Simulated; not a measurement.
# ZrCs2Cl6, r2SCAN: a self-consistent calculation at fixed positions

Program: an electronic-structure code (development build), plane waves with its own PAW datasets. The cell is a known structure type with other elements put in, at an estimated volume, with no exact symmetry. It was generated, and needn't be a real material.

## Input

Lengths are in Å, energies in eV and positions fractional. Keys for the starting density, mixing and convergence are left out.

```yaml
crystal:
  lattice:
    - [-0.08199105, 5.4176234, 5.44772246]
    - [5.23844969, -0.13984684, 5.50557824]
    - [5.06689437, 5.30392386, 0.03170848]
  atoms:
    - { symbol: Zr, position: [0.990419, 0.017468, 0.964467] }
    - { symbol: Cs, position: [0.226202, 0.270478, 0.267648] }
    - { symbol: Cs, position: [0.755663, 0.799229, 0.721862] }
    - { symbol: Cl, position: [0.793375, 0.223561, 0.261924] }
    - { symbol: Cl, position: [0.277539, 0.722008, 0.228859] }
    - { symbol: Cl, position: [0.248207, 0.779064, 0.729838] }
    - { symbol: Cl, position: [0.739855, 0.26877, 0.772333] }
    - { symbol: Cl, position: [0.228585, 0.245217, 0.814765] }
    - { symbol: Cl, position: [0.738664, 0.763509, 0.246186] }
kpoints:
  mp_grid: { grid: [3, 3, 3], shift: [0.0, 0.5, 0.0] }
magnetization:
  spin_polarized: false
scf:
  occupations: { method: fermi_dirac }
  lower_state_search: "off"
hamiltonian:
  pseudopotentials: { kind: paw }
  xc: r2scan
basis:
  ecutwfc: 500
```

## Result

- Free energy: -22087.4536 eV per cell, -2454.1615 eV per atom (its zero depends on the PAW datasets)
- Energy extrapolated to zero smearing: -22087.4536 eV per cell
- Valence electrons: 72
- k-points at the start of the run: 14
- Spin: not polarised

Electrons near each atom are the smooth valence density's integral over a sphere (radii in Å: Zr 1.40, Cs 1.40, Cl 1.28). The spheres may overlap, only waves up to 11 Å⁻¹ are summed, and the values aren't ionic charges.

| Atom | Electrons |
|---|---|
| Zr 1 | 9.63 |
| Cs 2 | 6.68 |
| Cs 3 | 6.67 |
| Cl 4 | 6.20 |
| Cl 5 | 6.17 |
| Cl 6 | 6.21 |
| Cl 7 | 6.23 |
| Cl 8 | 6.20 |
| Cl 9 | 6.17 |

Long-wave Fourier components of the smooth valence density, as the integral over the cell of the density times exp(-iG·r), in electrons:

| h k l | d, Å | Re | Im |
|---|---|---|---|
| 0 1 0 | 6.331 | 11.7 | -1.28 |
| 1 0 0 | 6.240 | 11.4 | 0.46 |
| 1 1 1 | 6.110 | 8.45 | 1.64 |
| 0 0 1 | 6.060 | 10.3 | 1.20 |
| 1 1 0 | 5.460 | 8.56 | -1.25 |
| 1 0 1 | 5.426 | 7.31 | -0.06 |
| 0 1 1 | 5.189 | 7.58 | 0.90 |
| 0 1 -1 | 3.857 | 5.95 | -6.64 |
| 1 -1 0 | 3.843 | 7.11 | 6.73 |
| 2 1 1 | 3.841 | 5.99 | -0.21 |
| 1 2 1 | 3.793 | 5.80 | -0.04 |
| 1 0 -1 | 3.730 | 6.65 | -2.56 |
| 1 1 2 | 3.664 | 5.41 | 0.44 |
| 1 -1 1 | 3.314 | 11.0 | 1.69 |

This state isn't known to be the ground state.
